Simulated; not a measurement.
# AlS8Mo4, PBE: a self-consistent calculation at fixed positions

Program: an electronic-structure code (development build), plane waves with its own PAW datasets. The cell matches entry 8104190 of the Crystallography Open Database, at 0.995 times its volume per atom.

## Input

Lengths are in Å, energies in eV and positions fractional. Keys for the starting density, mixing and convergence are left out.

```yaml
crystal:
  lattice:
    - [0.0, 4.851242, 4.851242]
    - [4.851242, 0.0, 4.851242]
    - [4.851242, 4.851242, 0.0]
  atoms:
    - { symbol: Al, position: [0.0, 0.0, 0.0] }
    - { symbol: S, position: [0.6345, 0.6345, 0.6345] }
    - { symbol: S, position: [0.0965, 0.6345, 0.6345] }
    - { symbol: S, position: [0.6345, 0.6345, 0.0965] }
    - { symbol: S, position: [0.6345, 0.0965, 0.6345] }
    - { symbol: S, position: [0.1337, 0.1337, 0.1337] }
    - { symbol: S, position: [0.5989, 0.1337, 0.1337] }
    - { symbol: S, position: [0.1337, 0.1337, 0.5989] }
    - { symbol: S, position: [0.1337, 0.5989, 0.1337] }
    - { symbol: Mo, position: [0.3972, 0.3972, 0.3972] }
    - { symbol: Mo, position: [0.8084, 0.3972, 0.3972] }
    - { symbol: Mo, position: [0.3972, 0.3972, 0.8084] }
    - { symbol: Mo, position: [0.3972, 0.8084, 0.3972] }
kpoints:
  mp_grid: { grid: [3, 3, 3], shift: [0.0, 0.0, 0.0] }
magnetization:
  spin_polarized: false
scf:
  occupations: { method: fermi_dirac }
  lower_state_search: "off"
hamiltonian:
  pseudopotentials: { kind: paw }
  xc: pbe
basis:
  ecutwfc: 420
```

## Result

- Free energy: -27589.2325 eV per cell, -2122.2487 eV per atom (its zero depends on the PAW datasets)
- Energy extrapolated to zero smearing: -27589.1194 eV per cell
- Valence electrons: 107
- k-points at the start of the run: 4
- Spin: not polarised

Electrons near each atom are the smooth valence density's integral over a sphere (radii in Å: Al 1.40, S 1.32, Mo 1.40). The spheres may overlap, only waves up to 11 Å⁻¹ are summed, and the values aren't ionic charges.

| Atom | Electrons |
|---|---|
| Al 1 | 2.56 |
| S 2 | 5.59 |
| S 3 | 5.59 |
| S 4 | 5.59 |
| S 5 | 5.59 |
| S 6 | 5.49 |
| S 7 | 5.49 |
| S 8 | 5.49 |
| S 9 | 5.49 |
| Mo 10 | 12.94 |
| Mo 11 | 12.94 |
| Mo 12 | 12.94 |
| Mo 13 | 12.94 |

Long-wave Fourier components of the smooth valence density, as its integral over the cell times exp(-iG·r), in electrons:

| h k l | d, Å | Re | Im |
|---|---|---|---|
| 0 0 1 | 5.602 | -21.7 | -9.92 |
| 0 1 0 | 5.602 | -21.7 | -9.92 |
| 1 0 0 | 5.602 | -21.7 | -9.92 |
| 1 1 1 | 5.602 | -21.7 | 9.92 |
| 0 1 1 | 4.851 | 9.65 | 0.00 |
| 1 0 1 | 4.851 | 9.65 | 0.00 |
| 1 1 0 | 4.851 | 9.65 | 0.00 |
| 0 1 -1 | 3.430 | 3.73 | 0.00 |
| 1 0 -1 | 3.430 | 3.73 | 0.00 |
| 1 1 2 | 3.430 | 3.73 | 0.00 |
| 1 2 1 | 3.430 | 3.73 | 0.00 |
| 1 -1 0 | 3.430 | 3.73 | 0.00 |
| 2 1 1 | 3.430 | 3.73 | 0.00 |
| 0 1 2 | 2.925 | 7.18 | -10.2 |

This state isn't known to be the ground state.
